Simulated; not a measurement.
# Ag2InLa, a composed functional: a self-consistent calculation at fixed positions

Program: an electronic-structure code (development build), plane waves with its own PAW datasets. The cell is strained, with displaced atoms. It was generated, and needn't be a real material.

## Input

Lengths are in Å, energies in eV and positions fractional. Keys for the starting density, mixing and convergence are left out.

```yaml
crystal:
  lattice:
    - [-0.011101, 3.479361, 3.547538]
    - [3.53852, -0.01085, 3.547287]
    - [3.583386, 3.523976, -0.055716]
  atoms:
    - { symbol: Ag, position: [0.250609, 0.254537, 0.261478] }
    - { symbol: Ag, position: [0.755093, 0.750472, 0.72426] }
    - { symbol: In, position: [0.999835, 0.009233, 0.998452] }
    - { symbol: La, position: [0.487161, 0.52606, 0.483806] }
kpoints:
  mp_grid: { grid: [3, 3, 3], shift: [0, 0, 0] }
magnetization:
  spin_polarized: false
scf:
  occupations: { method: fermi_dirac }
hamiltonian:
  pseudopotentials: { kind: paw }
  xc:
    exchange: pbe
    correlation: pbe
    exx: { coeff: 0.311, omega: 0.259 }
basis:
  ecutwfc: 420
```

## Result

The hybrid ran on the mesh above. Its free energy and density were then corrected to a 5×5×4 mesh, by adding the change that a PBE run showed between the two meshes.

- Free energy: -27049.1339 eV per cell, -6762.2835 eV per atom (its zero depends on the PAW datasets)
- Valence electrons: 62
- k-points at the start of the run: 14
- Spin: not polarised

Electrons near each atom are the smooth valence density's integral over a sphere (radii in Å: Ag 1.40, In 1.40, La 1.40). The spheres may overlap, only waves up to 11 Å⁻¹ are summed, and the values aren't ionic charges.

| Atom | Electrons |
|---|---|
| Ag 1 | 18.17 |
| Ag 2 | 18.17 |
| In 3 | 11.46 |
| La 4 | 8.22 |

Long-wave Fourier components of the smooth valence density, as the integral over the cell of the density times exp(-iG·r), in electrons:

| h k l | d, Å | Re | Im |
|---|---|---|---|
| 0 0 1 | 4.154 | -0.11 | -0.69 |
| 0 1 0 | 4.085 | 3.12 | 0.44 |
| 1 0 0 | 4.085 | 3.88 | -0.49 |
| 1 1 1 | 4.069 | 6.91 | -0.52 |
| 1 1 0 | 3.575 | -14.5 | 0.03 |
| 0 1 1 | 3.566 | -14.2 | -1.56 |
| 1 0 1 | 3.507 | -14.4 | 0.26 |
| 1 0 -1 | 2.545 | 31.0 | -1.49 |
| 0 1 -1 | 2.523 | 30.7 | -2.46 |
| 1 1 2 | 2.512 | 30.2 | 1.27 |
| 1 2 1 | 2.505 | 30.5 | -1.14 |
| 1 -1 0 | 2.489 | 30.4 | 0.95 |
| 2 1 1 | 2.484 | 30.3 | -0.18 |
| 1 1 -1 | 2.172 | 5.60 | -0.17 |

This state isn't known to be the ground state.
